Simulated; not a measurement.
# Bi3Pt3, a composed functional: a self-consistent calculation at fixed positions

Program: an electronic-structure code (development build), plane waves with its own PAW datasets. The cell is a known structure type with other elements put in, at an estimated volume. It was generated, and needn't be a real material.

## Input

Lengths are in Å, energies in eV and positions fractional. Keys for the starting density, mixing and convergence are left out.

```yaml
crystal:
  lattice:
    - [2.830932, 4.903316, 0.0]
    - [-2.830932, 4.903316, 0.0]
    - [0.0, 0.0, 4.686064]
  atoms:
    - { symbol: Bi, position: [0.5, 0.5, 0.0] }
    - { symbol: Bi, position: [0.5, 0.0, 0.0] }
    - { symbol: Bi, position: [0.0, 0.5, 0.0] }
    - { symbol: Pt, position: [0.0, 0.0, 0.0] }
    - { symbol: Pt, position: [0.3333, 0.3334, 0.5] }
    - { symbol: Pt, position: [0.6666, 0.6667, 0.5] }
kpoints:
  mp_grid: { grid: [4, 4, 4], shift: [0.0, 0.0, 0.5] }
magnetization:
  spin_polarized: false
scf:
  occupations: { method: fermi_dirac }
  lower_state_search: "off"
hamiltonian:
  pseudopotentials: { kind: paw }
  xc:
    exchange: { pbe: { weight: 1.0, kappa: 0.521, mu: 0.1198 } }
    correlation: { pbe: { weight: 1.0, beta: 0.074 } }
basis:
  ecutwfc: 420
```

## Result

- Free energy: -73679.7405 eV per cell, -12279.9567 eV per atom (its zero depends on the PAW datasets)
- Energy extrapolated to zero smearing: -73679.6861 eV per cell
- Valence electrons: 99
- k-points at the start of the run: 14
- Spin: not polarised

Electrons near each atom are the smooth valence density's integral over a sphere (radii in Å: Bi 1.40, Pt 1.40). The spheres may overlap, only waves up to 11 Å⁻¹ are summed, and the values aren't ionic charges.

| Atom | Electrons |
|---|---|
| Bi 1 | 13.16 |
| Bi 2 | 13.16 |
| Bi 3 | 13.16 |
| Pt 4 | 17.01 |
| Pt 5 | 16.96 |
| Pt 6 | 16.96 |

Long-wave Fourier components of the smooth valence density, as its integral over the cell times exp(-iG·r), in electrons:

| h k l | d, Å | Re | Im |
|---|---|---|---|
| 0 1 0 | 4.903 | -11.3 | 0.00 |
| 1 0 0 | 4.903 | -11.3 | 0.00 |
| 1 1 0 | 4.903 | -11.3 | 0.00 |
| 0 0 1 | 4.686 | 18.7 | 0.00 |
| 0 1 1 | 3.388 | 15.2 | 0.00 |
| 0 1 -1 | 3.388 | 15.2 | 0.00 |
| 1 0 1 | 3.388 | 15.2 | 0.00 |
| 1 0 -1 | 3.388 | 15.2 | 0.00 |
| 1 1 1 | 3.388 | 15.2 | 0.00 |
| 1 1 -1 | 3.388 | 15.2 | 0.00 |
| 1 -1 0 | 2.831 | 23.5 | 0.01 |
| 1 2 0 | 2.831 | 23.5 | -0.01 |
| 2 1 0 | 2.831 | 23.5 | 0.01 |
| 0 2 0 | 2.452 | 18.4 | 0.01 |

This state isn't known to be the ground state.
